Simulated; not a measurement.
# Hg2O4, PBE: a self-consistent calculation at fixed positions

Program: an electronic-structure code (development build), plane waves with its own PAW datasets. The cell is strained, with displaced atoms. It was generated, and needn't be a real material.

## Input

Lengths are in Å, energies in eV and positions fractional. Keys for the starting density, mixing and convergence are left out.

```yaml
crystal:
  lattice:
    - [2.147224, 2.660147, -0.046553]
    - [2.272258, -2.762529, -0.010292]
    - [2.287129, -0.00667, -6.704242]
  atoms:
    - { symbol: Hg, position: [0.001887, 0.999738, 0.98983] }
    - { symbol: Hg, position: [0.009337, 0.006389, 0.489952] }
    - { symbol: O, position: [0.491896, 0.465554, 0.372022] }
    - { symbol: O, position: [0.492879, 0.447055, 0.852184] }
    - { symbol: O, position: [0.517701, 0.509853, 0.14754] }
    - { symbol: O, position: [0.529703, 0.491786, 0.627652] }
kpoints:
  mp_grid: { grid: [6, 5, 3], shift: [0.0, 0.5, 0.0] }
magnetization:
  spin_polarized: false
scf:
  occupations: { method: fermi_dirac }
  lower_state_search: "off"
hamiltonian:
  pseudopotentials: { kind: paw }
  xc: pbe
basis:
  ecutwfc: 420
```

## Result

- Free energy: -29884.6303 eV per cell, -4980.7717 eV per atom (its zero depends on the PAW datasets)
- Energy extrapolated to zero smearing: -29884.6279 eV per cell
- Valence electrons: 64
- k-points at the start of the run: 46
- Spin: not polarised

Electrons near each atom are the smooth valence density's integral over a sphere (radii in Å: Hg 1.40, O 0.95). The spheres may overlap, only waves up to 11 Å⁻¹ are summed, and the values aren't ionic charges.

| Atom | Electrons |
|---|---|
| Hg 1 | 18.71 |
| Hg 2 | 18.71 |
| O 3 | 5.63 |
| O 4 | 5.61 |
| O 5 | 5.57 |
| O 6 | 5.59 |

Long-wave Fourier components of the smooth valence density, as its integral over the cell times exp(-iG·r), in electrons:

| h k l | d, Å | Re | Im |
|---|---|---|---|
| 0 0 1 | 6.674 | -1.04 | 0.01 |
| 0 1 1 | 3.397 | 1.80 | 0.82 |
| 0 1 0 | 3.380 | 8.97 | -2.98 |
| 0 0 2 | 3.337 | 24.0 | 3.39 |
| 1 0 1 | 3.268 | 0.56 | 0.42 |
| 1 0 0 | 3.226 | 8.34 | -0.03 |
| 0 1 2 | 2.767 | 27.7 | 3.15 |
| 0 1 -1 | 2.738 | 0.08 | 0.46 |
| 1 0 2 | 2.711 | 26.6 | 1.91 |
| 1 -1 0 | 2.709 | 38.1 | -3.27 |
| 1 0 -1 | 2.640 | 0.94 | 0.27 |
| 1 -1 1 | 2.523 | 0.20 | 0.19 |
| 1 -1 -1 | 2.498 | -1.55 | 0.49 |
| 0 0 3 | 2.225 | -1.41 | 0.03 |

This state isn't known to be the ground state.
